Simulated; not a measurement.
# Ca16O16, PBE +U: a self-consistent calculation at fixed positions

Program: an electronic-structure code (development build), plane waves with its own PAW datasets. The cell is a crystal's, with a point defect. It was generated, and needn't be a real material.

## Input

Lengths are in Å, energies in eV and positions fractional. Keys for the starting density, mixing and convergence are left out.

```yaml
crystal:
  lattice:
    - [-4.85585641, 4.85585641, 4.85585641]
    - [4.85585641, -4.85585641, 4.85585641]
    - [4.85585641, 4.85585641, -4.85585641]
  atoms:
    - { symbol: Ca, position: [0.990573641, 0.990573641, 0.0] }
    - { symbol: Ca, position: [0.990573641, 0.25, 0.740573641] }
    - { symbol: Ca, position: [0.0, 0.5, 0.5] }
    - { symbol: Ca, position: [0.0, 0.75, 0.25] }
    - { symbol: Ca, position: [0.25, 0.990573641, 0.740573641] }
    - { symbol: Ca, position: [0.25, 0.25, 0.5] }
    - { symbol: Ca, position: [0.25, 0.509426359, 0.259426359] }
    - { symbol: Ca, position: [0.25, 0.75, 0.0] }
    - { symbol: Ca, position: [0.5, 0.0, 0.5] }
    - { symbol: Ca, position: [0.509426359, 0.25, 0.259426359] }
    - { symbol: Ca, position: [0.509426359, 0.509426359, 0.0] }
    - { symbol: Ca, position: [0.5, 0.75, 0.75] }
    - { symbol: Ca, position: [0.75, 0.0, 0.25] }
    - { symbol: Ca, position: [0.75, 0.25, 0.0] }
    - { symbol: Ca, position: [0.75, 0.5, 0.75] }
    - { symbol: Ca, position: [0.75, 0.75, 0.5] }
    - { symbol: O, position: [0.5, 0.5, 0.5] }
    - { symbol: O, position: [0.5, 0.75, 0.25] }
    - { symbol: O, position: [0.5, 0.0, 0.0] }
    - { symbol: O, position: [0.5, 0.25, 0.75] }
    - { symbol: O, position: [0.75, 0.5, 0.25] }
    - { symbol: O, position: [0.75, 0.75, 0.0] }
    - { symbol: O, position: [0.75, 0.0, 0.75] }
    - { symbol: O, position: [0.75, 0.25, 0.5] }
    - { symbol: O, position: [0.0, 0.5, 0.0] }
    - { symbol: O, position: [0.0, 0.75, 0.75] }
    - { symbol: O, position: [0.0, 0.0, 0.5] }
    - { symbol: O, position: [0.0, 0.25, 0.25] }
    - { symbol: O, position: [0.25, 0.5, 0.75] }
    - { symbol: O, position: [0.25, 0.75, 0.5] }
    - { symbol: O, position: [0.25, 0.0, 0.25] }
    - { symbol: O, position: [0.25, 0.25, 0.0] }
kpoints:
  mp_grid: { grid: [3, 3, 3], shift: [0.5, 0.5, 0.5] }
magnetization:
  spin_polarized: true
  initial_magnetization: 1.0
scf:
  occupations: { method: gaussian, width: 0.0155 }
hamiltonian:
  pseudopotentials: { kind: paw }
  xc: pbe
  hubbard:
    projectors: all-electron-ortho-atomic
    sites: [{ species: O, l: p, u_eff: 8.15 }]
basis:
  ecutwfc: 420
total_charge: 1
```

## Result

- Free energy: -38181.5077 eV per cell, -1193.1721 eV per atom (its zero depends on the PAW datasets)
- Energy extrapolated to zero smearing: -38181.5077 eV per cell
- Valence electrons: 255
- k-points at the start of the run: 14 (the crystal's symmetry wasn't imposed)
- Spin: collinear

Electrons near each atom are the smooth valence density's integral over a sphere (radii in Å: Ca 1.40, O 0.95). The spheres may overlap, only waves up to 11 Å⁻¹ are summed, and the values aren't ionic charges. The spin moments are the program's own, from other spheres that don't overlap.

| Atom | Electrons | Spin moment, μB |
|---|---|---|
| Ca 1 | 8.54 | 0.00 |
| Ca 2 | 8.53 | 0.00 |
| Ca 3 | 8.54 | 0.00 |
| Ca 4 | 8.53 | 0.00 |
| Ca 5 | 8.53 | 0.00 |
| Ca 6 | 8.54 | 0.00 |
| Ca 7 | 8.53 | 0.00 |
| Ca 8 | 8.54 | 0.00 |
| Ca 9 | 8.54 | 0.00 |
| Ca 10 | 8.53 | 0.00 |
| Ca 11 | 8.54 | 0.00 |
| Ca 12 | 8.53 | 0.00 |
| Ca 13 | 8.53 | 0.00 |
| Ca 14 | 8.54 | 0.00 |
| Ca 15 | 8.53 | 0.00 |
| Ca 16 | 8.54 | 0.00 |
| O 17 | 5.75 | 0.00 |
| O 18 | 5.75 | 0.00 |
| O 19 | 5.75 | 0.00 |
| O 20 | 5.75 | 0.00 |
| O 21 | 5.75 | 0.00 |
| O 22 | 5.77 | 0.00 |
| O 23 | 5.75 | 0.00 |
| O 24 | 5.77 | 0.00 |
| O 25 | 5.75 | 0.00 |
| O 26 | 5.75 | 0.00 |
| O 27 | 5.75 | 0.00 |
| O 28 | 5.75 | 0.00 |
| O 29 | 5.75 | 0.00 |
| O 30 | 5.77 | 0.00 |
| O 31 | 5.75 | 0.00 |
| O 32 | 5.48 | 0.89 |

Long-wave Fourier components of the smooth valence density, as its integral over the cell times exp(-iG·r), in electrons:

| h k l | d, Å | Re | Im |
|---|---|---|---|
| 1 0 -1 | 6.867 | 0.00 | 2.34 |
| 1 -1 0 | 6.867 | -2.35 | 0.00 |
| 0 0 1 | 6.867 | -2.29 | 0.00 |
| 0 1 0 | 6.867 | 0.00 | 2.34 |
| 0 1 -1 | 6.867 | 0.00 | 2.34 |
| 1 0 0 | 6.867 | 0.00 | 2.34 |
| 1 1 -1 | 4.856 | 0.42 | 0.00 |
| 1 -1 1 | 4.856 | -0.34 | 0.00 |
| 1 -1 -1 | 4.856 | -0.34 | 0.00 |
| 1 0 -2 | 3.965 | 0.00 | 1.80 |
| 1 -2 0 | 3.965 | 0.00 | -1.92 |
| 1 -2 1 | 3.965 | 0.00 | -1.92 |
| 2 0 -1 | 3.965 | 1.93 | 0.00 |
| 2 -1 0 | 3.965 | 0.00 | 1.92 |

This state isn't known to be the ground state.
